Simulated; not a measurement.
# ReCl, a composed functional: a self-consistent calculation at fixed positions

Program: an electronic-structure code (development build), plane waves with its own PAW datasets. The cell is a known structure type with other elements put in, at an estimated volume. It was generated, and needn't be a real material.

## Input

Lengths are in Å, energies in eV and positions fractional. Keys for the starting density, mixing and convergence are left out.

```yaml
crystal:
  lattice:
    - [3.55740564, 0.0, 0.0]
    - [-1.77870231, 3.0808075, 0.0]
    - [0.0, 0.0, 3.4765553]
  atoms:
    - { symbol: Re, position: [0.0, 0.0, 0.0] }
    - { symbol: Cl, position: [0.66667, 0.33333, 0.5] }
kpoints:
  mp_grid: { grid: [4, 4, 3], shift: [0, 0, 0] }
magnetization:
  spin_polarized: false
scf:
  occupations: { method: fermi_dirac }
hamiltonian:
  pseudopotentials: { kind: paw }
  xc:
    exchange: pbe
    correlation: pbe
    exx: { coeff: 0.172, omega: 0.279 }
basis:
  ecutwfc: 420
```

## Result

The hybrid ran on the mesh above. Its free energy and density were then corrected to a 6×6×5 mesh, by adding the change that a PBE run showed between the two meshes.

- Free energy: -11943.8247 eV per cell, -5971.9123 eV per atom (its zero depends on the PAW datasets)
- Valence electrons: 22
- k-points at the start of the run: 8
- Spin: not polarised

Electrons near each atom are the smooth valence density's integral over a sphere (radii in Å: Re 1.40, Cl 1.28). The spheres may overlap, only waves up to 11 Å⁻¹ are summed, and the values aren't ionic charges.

| Atom | Electrons |
|---|---|
| Re 1 | 13.20 |
| Cl 2 | 6.26 |

Long-wave Fourier components of the smooth valence density, as its integral over the cell times exp(-iG·r), in electrons:

| h k l | d, Å | Re | Im |
|---|---|---|---|
| 0 0 1 | 3.477 | 5.36 | 0.00 |
| 1 0 0 | 3.081 | 6.64 | 3.01 |
| 1 -1 0 | 3.081 | 6.64 | -3.01 |
| 0 1 0 | 3.081 | 6.64 | -3.01 |
| 0 1 1 | 2.306 | 6.85 | 1.81 |
| 0 1 -1 | 2.306 | 6.85 | 1.81 |
| 1 0 1 | 2.306 | 6.85 | -1.81 |
| 1 0 -1 | 2.306 | 6.85 | -1.81 |
| 1 -1 1 | 2.306 | 6.85 | 1.81 |
| 1 -1 -1 | 2.306 | 6.85 | 1.81 |
| 2 -1 0 | 1.779 | 4.49 | 0.00 |
| 1 1 0 | 1.779 | 4.49 | 0.00 |
| 1 -2 0 | 1.779 | 4.49 | 0.00 |
| 0 0 2 | 1.738 | 4.19 | 0.00 |

This state isn't known to be the ground state.
